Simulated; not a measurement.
# Pd4Sm2, PBE +U: a self-consistent calculation at fixed positions

Program: an electronic-structure code (development build), plane waves with its own PAW datasets. The cell is a known structure type with other elements put in, then strained and with its atoms displaced. It was generated, and needn't be a real material.

## Input

Lengths are in Å, energies in eV and positions fractional. Keys for the starting density, mixing and convergence are left out.

```yaml
crystal:
  lattice:
    - [0.043786, 3.757547, 3.764172]
    - [3.666829, 0.005499, 3.80246]
    - [3.62044, 3.749445, 0.051888]
  atoms:
    - { symbol: Pd, position: [0.61771, 0.628444, 0.62245], spin: 1.0 }
    - { symbol: Pd, position: [0.115061, 0.629767, 0.62872], spin: 1.0 }
    - { symbol: Pd, position: [0.627426, 0.631513, 0.122957], spin: 1.0 }
    - { symbol: Pd, position: [0.627819, 0.119068, 0.627719], spin: 1.0 }
    - { symbol: Sm, position: [0.990365, 0.99807, 0.013958], spin: 5.0 }
    - { symbol: Sm, position: [0.248179, 0.24442, 0.248413], spin: 5.0 }
kpoints:
  mp_grid: { grid: [4, 4, 4], shift: [0.5, 0.0, 0.5] }
magnetization:
  spin_polarized: true
scf:
  occupations: { method: fermi_dirac, width: 0.0292 }
  lower_state_search: full
hamiltonian:
  pseudopotentials: { kind: paw }
  xc: pbe
  hubbard:
    projectors: all-electron-ortho-atomic
    sites: [{ species: Sm, l: f, u: 4.75, j: 0.77 }]
basis:
  ecutwfc: 420
```

## Result

- Free energy: -44382.4019 eV per cell, -7397.0670 eV per atom (its zero depends on the PAW datasets)
- Energy extrapolated to zero smearing: -44382.3920 eV per cell
- Valence electrons: 104
- k-points at the start of the run: 32
- Spin: collinear
- Total spin moment of the cell: about 11.7 μB

Electrons near each atom are the smooth valence density's integral over a sphere (radii in Å: Pd 1.40, Sm 1.40). The spheres may overlap, only waves up to 11 Å⁻¹ are summed, and the values aren't ionic charges. The spin moments are the program's own, from other spheres that don't overlap.

| Atom | Electrons | Spin moment, μB |
|---|---|---|
| Pd 1 | 17.61 | -0.03 |
| Pd 2 | 17.64 | -0.03 |
| Pd 3 | 17.65 | -0.02 |
| Pd 4 | 17.63 | -0.03 |
| Sm 5 | 13.94 | 5.61 |
| Sm 6 | 13.94 | 5.63 |

Long-wave Fourier components of the smooth valence density, as its integral over the cell times exp(-iG·r), in electrons:

| h k l | d, Å | Re | Im |
|---|---|---|---|
| 1 1 1 | 4.321 | -10.3 | -8.40 |
| 0 1 0 | 4.313 | -7.20 | 10.4 |
| 1 0 0 | 4.253 | -8.31 | 10.1 |
| 0 0 1 | 4.240 | -8.46 | 8.28 |
| 1 1 0 | 3.756 | -1.15 | 0.29 |
| 1 0 1 | 3.751 | -0.13 | -0.48 |
| 0 1 1 | 3.621 | -0.69 | -1.23 |
| 2 1 1 | 2.659 | 15.4 | -1.55 |
| 0 1 -1 | 2.649 | 15.3 | 0.49 |
| 1 2 1 | 2.639 | 15.2 | -1.02 |
| 1 -1 0 | 2.606 | 15.0 | 0.76 |
| 1 1 2 | 2.604 | 14.9 | -0.83 |
| 1 0 -1 | 2.576 | 14.8 | 0.82 |
| 2 2 1 | 2.275 | 20.9 | -17.0 |

This state isn't known to be the ground state. An open f shell has many self-consistent states, and a run often ends in a higher one.
